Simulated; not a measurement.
# K2PtBr6, PBE: a self-consistent calculation at fixed positions

Program: an electronic-structure code (development build), plane waves with its own PAW datasets. The cell is a known structure type with other elements put in, then strained and with its atoms displaced. It was generated, and needn't be a real material.

## Input

Lengths are in Å, energies in eV and positions fractional. Keys for the starting density, mixing and convergence are left out.

```yaml
crystal:
  lattice:
    - [-0.066836, 4.852226, 4.999259]
    - [5.044532, -0.04919, 4.981613]
    - [4.906036, 4.696083, 0.089306]
  atoms:
    - { symbol: K, position: [0.261547, 0.23783, 0.254501] }
    - { symbol: K, position: [0.752864, 0.768471, 0.732213] }
    - { symbol: Pt, position: [0.00513, 0.993172, 0.989955] }
    - { symbol: Br, position: [0.767885, 0.233145, 0.243854] }
    - { symbol: Br, position: [0.254941, 0.755484, 0.218916] }
    - { symbol: Br, position: [0.250164, 0.750845, 0.77431] }
    - { symbol: Br, position: [0.747396, 0.233839, 0.774247] }
    - { symbol: Br, position: [0.248829, 0.236234, 0.763357] }
    - { symbol: Br, position: [0.759558, 0.768108, 0.22991] }
kpoints:
  mp_grid: { grid: [3, 3, 3], shift: [0.5, 0.5, 0.5] }
magnetization:
  spin_polarized: false
scf:
  occupations: { method: fermi_dirac }
  lower_state_search: "off"
hamiltonian:
  pseudopotentials: { kind: paw }
  xc: pbe
basis:
  ecutwfc: 420
```

## Result

- Free energy: -32304.8428 eV per cell, -3589.4270 eV per atom (its zero depends on the PAW datasets)
- Energy extrapolated to zero smearing: -32304.8425 eV per cell
- Valence electrons: 78
- k-points at the start of the run: 14
- Spin: not polarised

Electrons near each atom are the smooth valence density's integral over a sphere (radii in Å: K 1.40, Pt 1.40, Br 1.40). The spheres may overlap, only waves up to 11 Å⁻¹ are summed, and the values aren't ionic charges.

| Atom | Electrons |
|---|---|
| K 1 | 7.82 |
| K 2 | 7.82 |
| Pt 3 | 17.58 |
| Br 4 | 6.14 |
| Br 5 | 6.29 |
| Br 6 | 6.27 |
| Br 7 | 6.31 |
| Br 8 | 6.18 |
| Br 9 | 6.25 |

Long-wave Fourier components of the smooth valence density, as its integral over the cell times exp(-iG·r), in electrons:

| h k l | d, Å | Re | Im |
|---|---|---|---|
| 1 0 0 | 5.770 | 15.7 | -0.51 |
| 0 1 0 | 5.738 | 19.2 | 0.64 |
| 1 1 1 | 5.663 | 17.6 | 1.05 |
| 0 0 1 | 5.527 | 18.2 | 0.90 |
| 0 1 1 | 5.005 | 10.8 | 1.95 |
| 1 1 0 | 4.944 | 10.9 | 1.66 |
| 1 0 1 | 4.795 | 10.6 | -0.81 |
| 1 2 1 | 3.544 | 16.1 | 1.87 |
| 1 -1 0 | 3.538 | 16.0 | -0.21 |
| 1 0 -1 | 3.491 | 15.9 | -2.01 |
| 2 1 1 | 3.481 | 15.9 | -1.08 |
| 0 1 -1 | 3.404 | 16.0 | -0.03 |
| 1 1 2 | 3.392 | 16.1 | 2.21 |
| 0 2 1 | 3.045 | 8.72 | 1.52 |

This state isn't known to be the ground state.
